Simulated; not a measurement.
# Au, PBE: a self-consistent calculation at fixed positions

Program: an electronic-structure code (development build), plane waves with its own PAW datasets. The cell is a known structure type with other elements put in, at an estimated volume. It was generated, and needn't be a real material.

## Input

Lengths are in Å, energies in eV and positions fractional. Keys for the starting density, mixing and convergence are left out.

```yaml
crystal:
  lattice:
    - [0.0, 2.003704, 2.003704]
    - [2.003704, 0.0, 2.003704]
    - [2.003704, 2.003704, 0.0]
  atoms:
    - { symbol: Au, position: [0.0, 0.0, 0.0] }
kpoints:
  mp_grid: { grid: [8, 8, 8], shift: [0.0, 0.0, 0.0] }
magnetization:
  spin_polarized: false
scf:
  occupations: { method: cold, width: 0.1733 }
  lower_state_search: "off"
hamiltonian:
  pseudopotentials: { kind: paw }
  xc: pbe
basis:
  ecutwfc: 420
```

## Result

- Free energy: -13149.1702 eV per cell, -13149.1702 eV per atom (its zero depends on the PAW datasets)
- Energy extrapolated to zero smearing: -13149.1701 eV per cell
- Valence electrons: 19
- k-points at the start of the run: 29
- Spin: not polarised

Electrons near each atom are the smooth valence density's integral over a sphere (radii in Å: Au 1.40). The spheres may overlap, only waves up to 11 Å⁻¹ are summed, and the values aren't ionic charges.

| Atom | Electrons |
|---|---|
| Au 1 | 17.97 |

Long-wave Fourier components of the smooth valence density, as its integral over the cell times exp(-iG·r), in electrons:

| h k l | d, Å | Re | Im |
|---|---|---|---|
| 0 0 1 | 2.314 | 8.79 | 0.00 |
| 0 1 0 | 2.314 | 8.79 | 0.00 |
| 1 0 0 | 2.314 | 8.79 | 0.00 |
| 1 1 1 | 2.314 | 8.79 | 0.00 |
| 0 1 1 | 2.004 | 7.08 | 0.00 |
| 1 0 1 | 2.004 | 7.08 | 0.00 |
| 1 1 0 | 2.004 | 7.08 | 0.00 |
| 0 1 -1 | 1.417 | 3.20 | 0.00 |
| 1 0 -1 | 1.417 | 3.20 | 0.00 |
| 1 1 2 | 1.417 | 3.20 | 0.00 |
| 1 2 1 | 1.417 | 3.20 | 0.00 |
| 1 -1 0 | 1.417 | 3.20 | 0.00 |
| 2 1 1 | 1.417 | 3.20 | 0.00 |
| 1 1 -1 | 1.208 | 1.76 | 0.00 |

This state isn't known to be the ground state.
